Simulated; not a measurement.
# Cl12Hf2Fe2, PBE: a self-consistent calculation at fixed positions

Program: an electronic-structure code (development build), plane waves with its own PAW datasets. The cell is strained, with displaced atoms. It was generated, and needn't be a real material.

## Input

Lengths are in Å, energies in eV and positions fractional. Keys for the starting density, mixing and convergence are left out.

```yaml
crystal:
  lattice:
    - [2.955398, 5.372118, 0.076416]
    - [-3.099544, 5.455341, 0.143643]
    - [-0.126214, 0.238531, 11.889381]
  atoms:
    - { symbol: Cl, position: [0.335313, 0.981334, 0.629514] }
    - { symbol: Cl, position: [0.691309, 0.340201, 0.624795] }
    - { symbol: Cl, position: [0.981146, 0.682927, 0.634416] }
    - { symbol: Cl, position: [0.688153, 0.97112, 0.871095] }
    - { symbol: Cl, position: [0.979553, 0.332081, 0.869829] }
    - { symbol: Cl, position: [0.336026, 0.682566, 0.867157] }
    - { symbol: Cl, position: [0.666398, 0.018181, 0.368034] }
    - { symbol: Cl, position: [0.318711, 0.661272, 0.379844] }
    - { symbol: Cl, position: [0.022782, 0.309281, 0.371101] }
    - { symbol: Cl, position: [0.298567, 0.03463, 0.130467] }
    - { symbol: Cl, position: [0.019246, 0.666459, 0.133831] }
    - { symbol: Cl, position: [0.674793, 0.310535, 0.131099] }
    - { symbol: Hf, position: [0.65747, 0.671661, 0.745026] }
    - { symbol: Hf, position: [0.33091, 0.338012, 0.25482] }
    - { symbol: Fe, position: [0.995623, 0.000196, 0.747009] }
    - { symbol: Fe, position: [0.994319, 0.005885, 0.249624] }
kpoints:
  mp_grid: { grid: [4, 4, 2], shift: [0.0, 0.0, 0.0] }
magnetization:
  spin_polarized: false
scf:
  occupations: { method: fermi_dirac }
  lower_state_search: "off"
hamiltonian:
  pseudopotentials: { kind: paw }
  xc: pbe
basis:
  ecutwfc: 420
```

## Result

- Free energy: -53377.3183 eV per cell, -3336.0824 eV per atom (its zero depends on the PAW datasets)
- Energy extrapolated to zero smearing: -53377.2613 eV per cell
- Valence electrons: 168
- k-points at the start of the run: 20
- Spin: not polarised

Electrons near each atom are the smooth valence density's integral over a sphere (radii in Å: Cl 1.28, Hf 1.40, Fe 1.40). The spheres may overlap, only waves up to 11 Å⁻¹ are summed, and the values aren't ionic charges.

| Atom | Electrons |
|---|---|
| Cl 1 | 6.29 |
| Cl 2 | 6.24 |
| Cl 3 | 6.26 |
| Cl 4 | 6.21 |
| Cl 5 | 6.22 |
| Cl 6 | 6.26 |
| Cl 7 | 6.29 |
| Cl 8 | 6.20 |
| Cl 9 | 6.25 |
| Cl 10 | 6.22 |
| Cl 11 | 6.25 |
| Cl 12 | 6.26 |
| Hf 13 | 24.07 |
| Hf 14 | 24.00 |
| Fe 15 | 15.36 |
| Fe 16 | 15.41 |

Long-wave Fourier components of the smooth valence density, as its integral over the cell times exp(-iG·r), in electrons:

| h k l | d, Å | Re | Im |
|---|---|---|---|
| 0 0 1 | 11.880 | -2.29 | 0.13 |
| 0 0 2 | 5.940 | -78.6 | -0.58 |
| 1 1 0 | 5.409 | 8.62 | -0.56 |
| 0 1 0 | 5.342 | 7.80 | -0.25 |
| 1 0 0 | 5.223 | 8.05 | 0.17 |
| 1 1 1 | 4.999 | 40.7 | 0.31 |
| 0 1 1 | 4.944 | -41.0 | 0.33 |
| 1 1 -1 | 4.850 | -40.4 | 0.10 |
| 0 1 -1 | 4.804 | 42.4 | -0.96 |
| 1 0 1 | 4.784 | -37.9 | -1.38 |
| 1 0 -1 | 4.779 | 40.2 | 1.93 |
| 1 1 2 | 4.081 | -8.32 | -1.20 |
| 0 1 2 | 4.050 | -4.59 | -0.89 |
| 0 0 3 | 3.960 | 3.23 | -0.23 |

This state isn't known to be the ground state.
